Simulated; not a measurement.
# O9Sr2HCsTa3, r2SCAN: a self-consistent calculation at fixed positions

Program: an electronic-structure code (development build), plane waves with its own PAW datasets. The cell is a crystal's, with a point defect. It was generated, and needn't be a real material.

## Input

Lengths are in Å, energies in eV and positions fractional. Keys for the starting density, mixing and convergence are left out.

```yaml
crystal:
  lattice:
    - [3.975103, 0.012383, -0.019748]
    - [0.012383, 3.919451, 0.02146]
    - [-0.078686, 0.085509, 15.811535]
  atoms:
    - { symbol: O, position: [0.01891, 0.47616, 0.255684] }
    - { symbol: O, position: [0.506514, 0.982916, 0.25804] }
    - { symbol: O, position: [0.973157, 0.508037, 0.743335] }
    - { symbol: O, position: [0.493733, 0.993809, 0.740239] }
    - { symbol: Sr, position: [0.486188, 0.459825, 0.146767] }
    - { symbol: Sr, position: [0.491788, 0.519808, 0.854563] }
    - { symbol: O, position: [0.990048, 0.001257, 0.390854] }
    - { symbol: H, position: [0.00378, 0.000658, 0.609825] }
    - { symbol: Cs, position: [0.516178, 0.515942, 0.497051] }
    - { symbol: Ta, position: [0.005668, 0.979458, 0.285474] }
    - { symbol: Ta, position: [0.008573, 0.012604, 0.719948] }
    - { symbol: O, position: [0.998483, 0.990653, 0.132433] }
    - { symbol: O, position: [0.979231, 0.005151, 0.873596] }
    - { symbol: O, position: [0.007698, 0.501042, 0.999758] }
    - { symbol: O, position: [0.463882, 0.999503, 0.996149] }
    - { symbol: Ta, position: [0.992653, 0.99807, 0.9947] }
kpoints:
  mp_grid: { grid: [5, 5, 2], shift: [0.5, 0.5, 0.0] }
magnetization:
  spin_polarized: false
scf:
  occupations: { method: fermi_dirac, width: 0.0309 }
  lower_state_search: "off"
hamiltonian:
  pseudopotentials: { kind: paw }
  xc: r2scan
basis:
  ecutwfc: 500
```

## Result

- Free energy: -47783.2778 eV per cell, -2986.4549 eV per atom (its zero depends on the PAW datasets)
- Energy extrapolated to zero smearing: -47783.2681 eV per cell
- Valence electrons: 123
- k-points at the start of the run: 26
- Spin: not polarised

Electrons near each atom are the smooth valence density's integral over a sphere (radii in Å: O 0.95, Sr 1.40, H 0.66, Cs 1.40, Ta 1.40). The spheres may overlap, only waves up to 11 Å⁻¹ are summed, and the values aren't ionic charges.

| Atom | Electrons |
|---|---|
| O 1 | 5.82 |
| O 2 | 5.80 |
| O 3 | 5.81 |
| O 4 | 5.79 |
| Sr 5 | 8.02 |
| Sr 6 | 8.02 |
| O 7 | 5.91 |
| H 8 | 0.73 |
| Cs 9 | 6.68 |
| Ta 10 | 12.26 |
| Ta 11 | 11.57 |
| O 12 | 5.68 |
| O 13 | 5.78 |
| O 14 | 5.85 |
| O 15 | 5.84 |
| Ta 16 | 11.99 |

Long-wave Fourier components of the smooth valence density, as its integral over the cell times exp(-iG·r), in electrons:

| h k l | d, Å | Re | Im |
|---|---|---|---|
| 0 0 1 | 15.810 | 24.2 | -2.89 |
| 0 0 2 | 7.905 | -17.6 | 6.55 |
| 0 0 3 | 5.270 | 10.5 | -2.99 |
| 1 0 0 | 3.975 | 24.7 | -0.87 |
| 0 0 4 | 3.953 | 28.2 | 4.34 |
| 0 1 0 | 3.919 | 24.8 | 0.58 |
| 1 0 -1 | 3.864 | 5.98 | 0.94 |
| 1 0 1 | 3.846 | 3.39 | -4.17 |
| 0 1 1 | 3.814 | 3.79 | -3.04 |
| 0 1 -1 | 3.794 | 4.75 | 1.55 |
| 1 0 -2 | 3.566 | -5.50 | -4.61 |
| 1 0 2 | 3.537 | -7.54 | 4.58 |
| 0 1 2 | 3.527 | -8.79 | 5.00 |
| 0 1 -2 | 3.496 | -4.53 | -4.66 |

This state isn't known to be the ground state.
